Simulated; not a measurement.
# Ho2Ga4, revPBE: a self-consistent calculation at fixed positions

Program: an electronic-structure code (development build), plane waves with its own PAW datasets. The cell is strained, with displaced atoms. It was generated, and needn't be a real material.

## Input

Lengths are in Å, energies in eV and positions fractional. Keys for the starting density, mixing and convergence are left out.

```yaml
crystal:
  lattice:
    - [4.272699, 0.035241, -0.02338]
    - [-2.10583, 3.654649, 0.004753]
    - [-0.04501, -0.01542, 7.82793]
  atoms:
    - { symbol: Ho, position: [0.017228, 0.002253, 0.002665] }
    - { symbol: Ho, position: [0.023102, 0.077299, 0.485308] }
    - { symbol: Ga, position: [0.327764, 0.680752, 0.272739] }
    - { symbol: Ga, position: [0.42099, 0.763095, 0.734423] }
    - { symbol: Ga, position: [0.689986, 0.322017, 0.238391] }
    - { symbol: Ga, position: [0.787094, 0.395915, 0.764152] }
kpoints:
  mp_grid: { grid: [5, 5, 3], shift: [0.5, 0.5, 0.0] }
magnetization:
  spin_polarized: false
scf:
  occupations: { method: fermi_dirac }
  lower_state_search: "off"
hamiltonian:
  pseudopotentials: { kind: paw }
  xc: revpbe
basis:
  ecutwfc: 420
```

## Result

- Free energy: -37800.8876 eV per cell, -6300.1479 eV per atom (its zero depends on the PAW datasets)
- Energy extrapolated to zero smearing: -37800.1974 eV per cell
- Valence electrons: 94
- k-points at the start of the run: 38
- Spin: not polarised

Electrons near each atom are the smooth valence density's integral over a sphere (radii in Å: Ho 1.40, Ga 1.40). The spheres may overlap, only waves up to 11 Å⁻¹ are summed, and the values aren't ionic charges.

| Atom | Electrons |
|---|---|
| Ho 1 | 18.97 |
| Ho 2 | 19.01 |
| Ga 3 | 12.33 |
| Ga 4 | 12.26 |
| Ga 5 | 12.32 |
| Ga 6 | 12.28 |

Long-wave Fourier components of the smooth valence density, as its integral over the cell times exp(-iG·r), in electrons:

| h k l | d, Å | Re | Im |
|---|---|---|---|
| 0 0 1 | 7.827 | -0.88 | -2.06 |
| 0 0 2 | 3.914 | -8.97 | 3.64 |
| 1 0 0 | 3.720 | 15.5 | 1.65 |
| 0 1 0 | 3.672 | 13.0 | -3.40 |
| 1 -1 0 | 3.667 | 3.46 | 6.39 |
| 1 0 -1 | 3.375 | 6.10 | 3.49 |
| 1 0 1 | 3.345 | -2.97 | 3.95 |
| 1 -1 -1 | 3.330 | 2.04 | -7.23 |
| 0 1 -1 | 3.329 | 5.61 | 3.22 |
| 0 1 1 | 3.320 | -3.13 | 3.15 |
| 1 -1 1 | 3.310 | 0.01 | -11.1 |
| 1 0 -2 | 2.712 | 35.9 | -11.0 |
| 1 -1 -2 | 2.686 | 47.0 | 0.04 |
| 0 1 -2 | 2.683 | 36.1 | -8.74 |

This state isn't known to be the ground state.
